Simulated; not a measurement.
# F16Ba4Cu4, PBE: a self-consistent calculation at fixed positions

Program: an electronic-structure code (development build), plane waves with its own PAW datasets. The cell is a slab in vacuum. It was generated, and needn't be a real material.

## Input

Lengths are in Å, energies in eV and positions fractional. Keys for the starting density, mixing and convergence are left out.

```yaml
crystal:
  lattice:
    - [4.591147, 0.0, 0.0]
    - [2.329571, 7.066417, 0.0]
    - [0.0, 0.0, 27.10494203]
  atoms:
    - { symbol: F, position: [0.929874, 0.140787, 0.31359595] }
    - { symbol: F, position: [0.9366, 0.141869, 0.5216987] }
    - { symbol: F, position: [0.089886, 0.858279, 0.41749777] }
    - { symbol: F, position: [0.083529, 0.865842, 0.62635363] }
    - { symbol: F, position: [0.482139, 0.039959, 0.45806521] }
    - { symbol: F, position: [0.508026, 0.041331, 0.66814421] }
    - { symbol: F, position: [0.518005, 0.961244, 0.356307] }
    - { symbol: F, position: [0.537788, 0.967665, 0.56292578] }
    - { symbol: F, position: [0.302186, 0.400648, 0.47878646] }
    - { symbol: F, position: [0.325802, 0.394256, 0.68640405] }
    - { symbol: F, position: [0.71181, 0.603526, 0.37486328] }
    - { symbol: F, position: [0.705843, 0.601513, 0.5839773] }
    - { symbol: F, position: [0.343722, 0.338396, 0.37226567] }
    - { symbol: F, position: [0.338319, 0.349155, 0.58098088] }
    - { symbol: F, position: [0.684311, 0.660574, 0.47612387] }
    - { symbol: F, position: [0.678621, 0.661641, 0.68377706] }
    - { symbol: Ba, position: [0.135443, 0.729557, 0.31937426] }
    - { symbol: Ba, position: [0.139117, 0.724943, 0.53027847] }
    - { symbol: Ba, position: [0.866392, 0.274144, 0.42523007] }
    - { symbol: Ba, position: [0.876023, 0.278728, 0.63288416] }
    - { symbol: Cu, position: [0.400482, 0.186305, 0.31730899], spin: 1.0 }
    - { symbol: Cu, position: [0.419126, 0.191138, 0.5240248], spin: 1.0 }
    - { symbol: Cu, position: [0.592087, 0.813898, 0.42000547], spin: 1.0 }
    - { symbol: Cu, position: [0.606982, 0.819379, 0.62709517], spin: -1.0 }
kpoints:
  mp_grid: { grid: [4, 3, 1], shift: [0.0, 0.5, 0.0] }
magnetization:
  spin_polarized: true
scf:
  occupations: { method: methfessel_paxton, width: 0.0105 }
hamiltonian:
  pseudopotentials: { kind: paw }
  xc: pbe
efield:
  axis: 3
  dipole_correction: true
basis:
  ecutwfc: 420
```

## Result

- Free energy: -63246.0147 eV per cell, -2635.2506 eV per atom (its zero depends on the PAW datasets)
- Energy extrapolated to zero smearing: -63246.0147 eV per cell
- Valence electrons: 228
- k-points at the start of the run: 7
- Spin: collinear

Electrons near each atom are the smooth valence density's integral over a sphere (radii in Å: F 0.96, Ba 1.40, Cu 1.40). The spheres may overlap, only waves up to 11 Å⁻¹ are summed, and the values aren't ionic charges. The spin moments are the program's own, from other spheres that don't overlap.

| Atom | Electrons | Spin moment, μB |
|---|---|---|
| F 1 | 6.62 | 0.01 |
| F 2 | 6.66 | 0.02 |
| F 3 | 6.67 | 0.00 |
| F 4 | 6.63 | -0.04 |
| F 5 | 6.72 | 0.09 |
| F 6 | 6.59 | 0.03 |
| F 7 | 6.72 | 0.04 |
| F 8 | 6.71 | 0.04 |
| F 9 | 6.70 | 0.06 |
| F 10 | 6.47 | 0.46 |
| F 11 | 6.70 | 0.04 |
| F 12 | 6.70 | -0.04 |
| F 13 | 6.72 | 0.00 |
| F 14 | 6.70 | 0.09 |
| F 15 | 6.71 | 0.07 |
| F 16 | 6.57 | -0.12 |
| Ba 17 | 7.26 | 0.00 |
| Ba 18 | 7.31 | 0.00 |
| Ba 19 | 7.31 | 0.00 |
| Ba 20 | 7.30 | 0.00 |
| Cu 21 | 18.68 | 0.07 |
| Cu 22 | 18.80 | 0.69 |
| Cu 23 | 18.98 | 0.64 |
| Cu 24 | 18.71 | -0.49 |

Long-wave Fourier components of the smooth valence density, as the integral over the cell of the density times exp(-iG·r), in electrons:

| h k l | d, Å | Re | Im |
|---|---|---|---|
| 0 0 1 | 27.105 | -168 | -8.73 |
| 0 0 2 | 13.553 | 43.7 | 4.84 |
| 0 0 3 | 9.035 | 40.7 | 6.16 |
| 0 1 0 | 7.066 | 30.4 | -1.14 |
| 0 1 1 | 6.838 | -36.2 | -11.3 |
| 0 1 -1 | 6.838 | -8.59 | 7.50 |
| 0 0 4 | 6.776 | -38.1 | -8.45 |
| 0 1 2 | 6.266 | 13.3 | 8.59 |
| 0 1 -2 | 6.266 | -2.83 | -2.10 |
| 0 1 3 | 5.566 | 22.1 | 15.5 |
| 0 1 -3 | 5.566 | -7.57 | 2.32 |
| 0 0 5 | 5.421 | -7.30 | -2.05 |
| 0 1 4 | 4.891 | -40.8 | -40.6 |
| 0 1 -4 | 4.891 | 26.5 | -22.5 |

This state isn't known to be the ground state.
